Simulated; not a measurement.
# Ba2B2O6Mg, PBE: a self-consistent calculation at fixed positions

Program: an electronic-structure code (development build), plane waves with its own PAW datasets. The cell is disordered. It was generated, and needn't be a real material.

## Input

Lengths are in Å, energies in eV and positions fractional. Keys for the starting density, mixing and convergence are left out.

```yaml
crystal:
  lattice:
    - [4.684483, 0.161195, -0.284792]
    - [-0.838214, 5.189722, -0.830013]
    - [0.334623, 0.418665, 6.181262]
  atoms:
    - { symbol: Ba, position: [0.55279, 0.221834, 0.007682] }
    - { symbol: Ba, position: [0.6992, 0.517561, 0.518724] }
    - { symbol: B, position: [0.073114, 0.206064, 0.314032] }
    - { symbol: B, position: [0.805837, 0.718655, 0.070277] }
    - { symbol: O, position: [0.035927, 0.343277, 0.805816] }
    - { symbol: O, position: [0.430699, 0.678056, 0.180495] }
    - { symbol: O, position: [0.461677, 0.718889, 0.903563] }
    - { symbol: O, position: [0.215724, 0.593912, 0.704275] }
    - { symbol: O, position: [0.236429, 0.210763, 0.601076] }
    - { symbol: O, position: [0.780932, 0.943756, 0.309655] }
    - { symbol: Mg, position: [0.026318, 0.93438, 0.803161] }
kpoints:
  mp_grid: { grid: [4, 4, 3], shift: [0.5, 0.5, 0.0] }
magnetization:
  spin_polarized: false
scf:
  occupations: { method: fermi_dirac }
  lower_state_search: "off"
hamiltonian:
  pseudopotentials: { kind: paw }
  xc: pbe
basis:
  ecutwfc: 420
```

## Result

- Free energy: -17524.8510 eV per cell, -1593.1683 eV per atom (its zero depends on the PAW datasets)
- Energy extrapolated to zero smearing: -17524.7665 eV per cell
- Valence electrons: 72
- k-points at the start of the run: 24
- Spin: not polarised

Electrons near each atom are the smooth valence density's integral over a sphere (radii in Å: Ba 1.40, B 1.15, O 0.95, Mg 1.40). The spheres may overlap, only waves up to 11 Å⁻¹ are summed, and the values aren't ionic charges.

| Atom | Electrons |
|---|---|
| Ba 1 | 7.51 |
| Ba 2 | 7.48 |
| B 3 | 2.32 |
| B 4 | 2.52 |
| O 5 | 5.54 |
| O 6 | 5.46 |
| O 7 | 5.50 |
| O 8 | 5.56 |
| O 9 | 5.53 |
| O 10 | 5.55 |
| Mg 11 | 9.22 |

Long-wave Fourier components of the smooth valence density, as the integral over the cell of the density times exp(-iG·r), in electrons:

| h k l | d, Å | Re | Im |
|---|---|---|---|
| 0 0 1 | 6.174 | 5.00 | 12.3 |
| 0 1 0 | 5.261 | -2.07 | 2.96 |
| 1 0 0 | 4.665 | 0.97 | -2.56 |
| 0 1 -1 | 4.216 | 0.97 | 7.62 |
| 0 1 1 | 3.822 | 6.25 | 1.78 |
| 1 0 -1 | 3.750 | -18.0 | -12.0 |
| 1 -1 0 | 3.709 | 10.6 | 8.72 |
| 1 0 1 | 3.694 | 6.92 | 11.5 |
| 1 1 0 | 3.306 | 5.54 | -2.15 |
| 1 -1 1 | 3.263 | -1.62 | 3.48 |
| 1 -1 -1 | 3.102 | -8.26 | 2.69 |
| 0 0 2 | 3.087 | -8.87 | 3.18 |
| 1 1 -1 | 3.008 | 4.40 | -1.12 |
| 1 1 1 | 2.829 | 7.31 | 2.51 |

This state isn't known to be the ground state.
